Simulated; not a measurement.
# BOCl3, PBE: a self-consistent calculation at fixed positions

Program: an electronic-structure code (development build), plane waves with its own PAW datasets. The system is an isolated atom, molecule or cluster in a periodic box.

## Input

Lengths are in Å, energies in eV and positions fractional. Keys for the starting density, mixing and convergence are left out.

```yaml
crystal:
  lattice:
    - [14.598344, 0.0, 0.0]
    - [0.0, 13.145045, 0.0]
    - [0.0, 0.0, 15.391148]
  atoms:
    - { symbol: B, position: [0.505528072, 0.491240616, 0.51247616] }
    - { symbol: O, position: [0.554218789, 0.44137818, 0.43897798] }
    - { symbol: Cl, position: [0.558824032, 0.474380082, 0.623034223] }
    - { symbol: Cl, position: [0.397437955, 0.55862182, 0.506651923] }
    - { symbol: Cl, position: [0.602562045, 0.53671552, 0.376965777] }
kpoints:
  mp_grid: { grid: [1, 1, 1], shift: [0.0, 0.0, 0.0] }
magnetization:
  spin_polarized: false
scf:
  occupations: { method: fermi_dirac }
  lower_state_search: "off"
hamiltonian:
  pseudopotentials: { kind: paw }
  xc: pbe
basis:
  ecutwfc: 420
```

## Result

- Free energy: -3962.6012 eV per cell, -792.5202 eV per atom (its zero depends on the PAW datasets)
- Energy extrapolated to zero smearing: -3962.6012 eV per cell
- Valence electrons: 30
- k-points at the start of the run: 1
- Spin: not polarised

Electrons near each atom are the smooth valence density's integral over a sphere (radii in Å: B 1.15, O 0.95, Cl 1.28). The spheres may overlap, only waves up to 11 Å⁻¹ are summed, and the values aren't ionic charges.

| Atom | Electrons |
|---|---|
| B 1 | 3.32 |
| O 2 | 5.71 |
| Cl 3 | 6.22 |
| Cl 4 | 6.26 |
| Cl 5 | 6.28 |

Long-wave Fourier components of the smooth valence density, as its integral over the cell times exp(-iG·r), in electrons:

| h k l | d, Å | Re | Im |
|---|---|---|---|
| 0 0 1 | 15.391 | -24.9 | -1.68 |
| 1 0 0 | 14.598 | -25.6 | 4.54 |
| 0 1 0 | 13.145 | -27.8 | 0.56 |
| 1 0 1 | 10.592 | 23.2 | -1.53 |
| 1 0 -1 | 10.592 | 19.3 | -3.52 |
| 0 1 1 | 9.996 | 23.9 | 0.92 |
| 0 1 -1 | 9.996 | 22.2 | -2.03 |
| 1 1 0 | 9.768 | 25.4 | -4.35 |
| 1 -1 0 | 9.768 | 22.1 | -4.43 |
| 1 1 1 | 8.248 | -23.9 | 2.31 |
| 1 1 -1 | 8.248 | -18.9 | 2.71 |
| 1 -1 1 | 8.248 | -19.2 | 1.00 |
| 1 -1 -1 | 8.248 | -16.9 | 3.94 |
| 0 0 2 | 7.696 | 13.1 | 2.99 |

This state isn't known to be the ground state.
